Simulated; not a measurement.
# NaP3Bi, PBE: a self-consistent calculation at fixed positions

Program: an electronic-structure code (development build), plane waves with its own PAW datasets. The system is an isolated atom, molecule or cluster in a periodic box.

## Input

Lengths are in Å, energies in eV and positions fractional. Keys for the starting density, mixing and convergence are left out.

```yaml
crystal:
  lattice:
    - [11.059644, 0.0, 0.0]
    - [0.0, 14.029595, 0.0]
    - [0.0, 0.0, 11.18088]
  atoms:
    - { symbol: Na, position: [0.442992066, 0.314512748, 0.512017837] }
    - { symbol: P, position: [0.398971849, 0.584781214, 0.605354259] }
    - { symbol: P, position: [0.594375871, 0.471147405, 0.457162858] }
    - { symbol: P, position: [0.549877388, 0.685487252, 0.394645741] }
    - { symbol: Bi, position: [0.601028151, 0.606473605, 0.562034685] }
kpoints:
  mp_grid: { grid: [1, 1, 1], shift: [0.0, 0.0, 0.0] }
magnetization:
  spin_polarized: true
scf:
  occupations: { method: methfessel_paxton, width: 0.0256 }
hamiltonian:
  pseudopotentials: { kind: paw }
  xc: pbe
basis:
  ecutwfc: 420
```

## Result

- Free energy: -16141.5624 eV per cell, -3228.3125 eV per atom (its zero depends on the PAW datasets)
- Energy extrapolated to zero smearing: -16141.5624 eV per cell
- Valence electrons: 39
- k-points at the start of the run: 1
- Spin: collinear
- Total spin moment of the cell: about 1.0 μB

Electrons near each atom are the smooth valence density's integral over a sphere (radii in Å: Na 1.40, P 1.39, Bi 1.40). The spheres may overlap, only waves up to 11 Å⁻¹ are summed, and the values aren't ionic charges. The spin moments are the program's own, from other spheres that don't overlap.

| Atom | Electrons | Spin moment, μB |
|---|---|---|
| Na 1 | 8.12 | 0.03 |
| P 2 | 4.22 | -0.34 |
| P 3 | 4.43 | 0.23 |
| P 4 | 4.31 | 0.46 |
| Bi 5 | 13.46 | 0.01 |

Long-wave Fourier components of the smooth valence density, as its integral over the cell times exp(-iG·r), in electrons:

| h k l | d, Å | Re | Im |
|---|---|---|---|
| 0 1 0 | 14.030 | -25.8 | 7.35 |
| 0 0 1 | 11.181 | -33.5 | 4.66 |
| 1 0 0 | 11.060 | -31.5 | 6.84 |
| 0 1 1 | 8.744 | 20.3 | -9.01 |
| 0 1 -1 | 8.744 | 23.7 | -0.21 |
| 1 1 0 | 8.685 | 13.3 | -10.8 |
| 1 -1 0 | 8.685 | 27.3 | -1.07 |
| 1 0 1 | 7.863 | 27.4 | -9.13 |
| 1 0 -1 | 7.863 | 27.0 | -2.72 |
| 0 2 0 | 7.015 | 0.81 | -11.8 |
| 1 1 1 | 6.859 | -10.1 | 10.6 |
| 1 1 -1 | 6.859 | -11.9 | 5.55 |
| 1 -1 1 | 6.859 | -24.7 | 6.55 |
| 1 -1 -1 | 6.859 | -22.9 | -1.17 |

This state isn't known to be the ground state.
